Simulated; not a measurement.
# Bi2O9PbNb2, r2SCAN: a self-consistent calculation at fixed positions

Program: an electronic-structure code (development build), plane waves with its own PAW datasets. The cell is strained, with displaced atoms. It was generated, and needn't be a real material.

## Input

Lengths are in Å, energies in eV and positions fractional. Keys for the starting density, mixing and convergence are left out.

```yaml
crystal:
  lattice:
    - [-2.765518, 2.764515, 0.000209]
    - [2.798051, 0.033436, 12.85807]
    - [2.799454, 2.798383, 0.006905]
  atoms:
    - { symbol: Bi, position: [0.234751, 0.408078, 0.795242] }
    - { symbol: Bi, position: [0.829426, 0.602307, 0.177126] }
    - { symbol: O, position: [0.243175, 0.504793, 0.251914] }
    - { symbol: O, position: [0.492705, 0.002343, 0.514242] }
    - { symbol: Pb, position: [0.023743, 0.012793, 0.968373] }
    - { symbol: O, position: [0.073061, 0.182526, 0.378689] }
    - { symbol: O, position: [0.406862, 0.822518, 0.06534] }
    - { symbol: Nb, position: [0.38481, 0.819018, 0.583056] }
    - { symbol: Nb, position: [0.551754, 0.181561, 0.406153] }
    - { symbol: O, position: [0.301735, 0.649194, 0.669954] }
    - { symbol: O, position: [0.689111, 0.350865, 0.323646] }
    - { symbol: O, position: [0.883065, 0.825799, 0.592004] }
    - { symbol: O, position: [0.59454, 0.176658, 0.921062] }
    - { symbol: O, position: [0.740294, 0.499625, 0.76236] }
kpoints:
  mp_grid: { grid: [5, 2, 5], shift: [0.0, 0.0, 0.0] }
magnetization:
  spin_polarized: false
scf:
  occupations: { method: fermi_dirac }
  lower_state_search: "off"
hamiltonian:
  pseudopotentials: { kind: paw }
  xc: r2scan
total_charge: -2
basis:
  ecutwfc: 500
```

## Result

- Free energy: -50967.4371 eV per cell, -3640.5312 eV per atom (its zero depends on the PAW datasets)
- Energy extrapolated to zero smearing: -50967.3378 eV per cell
- Valence electrons: 126
- k-points at the start of the run: 26
- Spin: not polarised

Electrons near each atom are the smooth valence density's integral over a sphere (radii in Å: Bi 1.40, O 0.95, Pb 1.40, Nb 1.40). The spheres may overlap, only waves up to 11 Å⁻¹ are summed, and the values aren't ionic charges.

| Atom | Electrons |
|---|---|
| Bi 1 | 12.67 |
| Bi 2 | 12.63 |
| O 3 | 5.72 |
| O 4 | 5.63 |
| Pb 5 | 11.86 |
| O 6 | 5.84 |
| O 7 | 5.81 |
| Nb 8 | 11.93 |
| Nb 9 | 11.98 |
| O 10 | 5.62 |
| O 11 | 5.61 |
| O 12 | 5.83 |
| O 13 | 5.81 |
| O 14 | 5.73 |

Long-wave Fourier components of the smooth valence density, as its integral over the cell times exp(-iG·r), in electrons:

| h k l | d, Å | Re | Im |
|---|---|---|---|
| 0 1 0 | 12.855 | -2.29 | -0.37 |
| 0 2 0 | 6.427 | 5.70 | -2.50 |
| 0 3 0 | 4.285 | -18.1 | -1.88 |
| 0 1 1 | 3.914 | -11.2 | 1.11 |
| 0 0 1 | 3.910 | -6.55 | 1.93 |
| 1 0 0 | 3.866 | -8.44 | -4.47 |
| 1 -1 0 | 3.866 | -9.33 | -3.34 |
| 0 2 1 | 3.598 | 0.19 | 0.81 |
| 0 1 -1 | 3.589 | 1.82 | -1.48 |
| 1 1 0 | 3.558 | 0.57 | 1.59 |
| 1 -2 0 | 3.557 | 2.21 | 2.38 |
| 0 4 0 | 3.214 | -5.73 | -1.47 |
| 0 3 1 | 3.142 | 25.6 | -0.03 |
| 0 2 -1 | 3.131 | 26.6 | -6.76 |

This state isn't known to be the ground state.
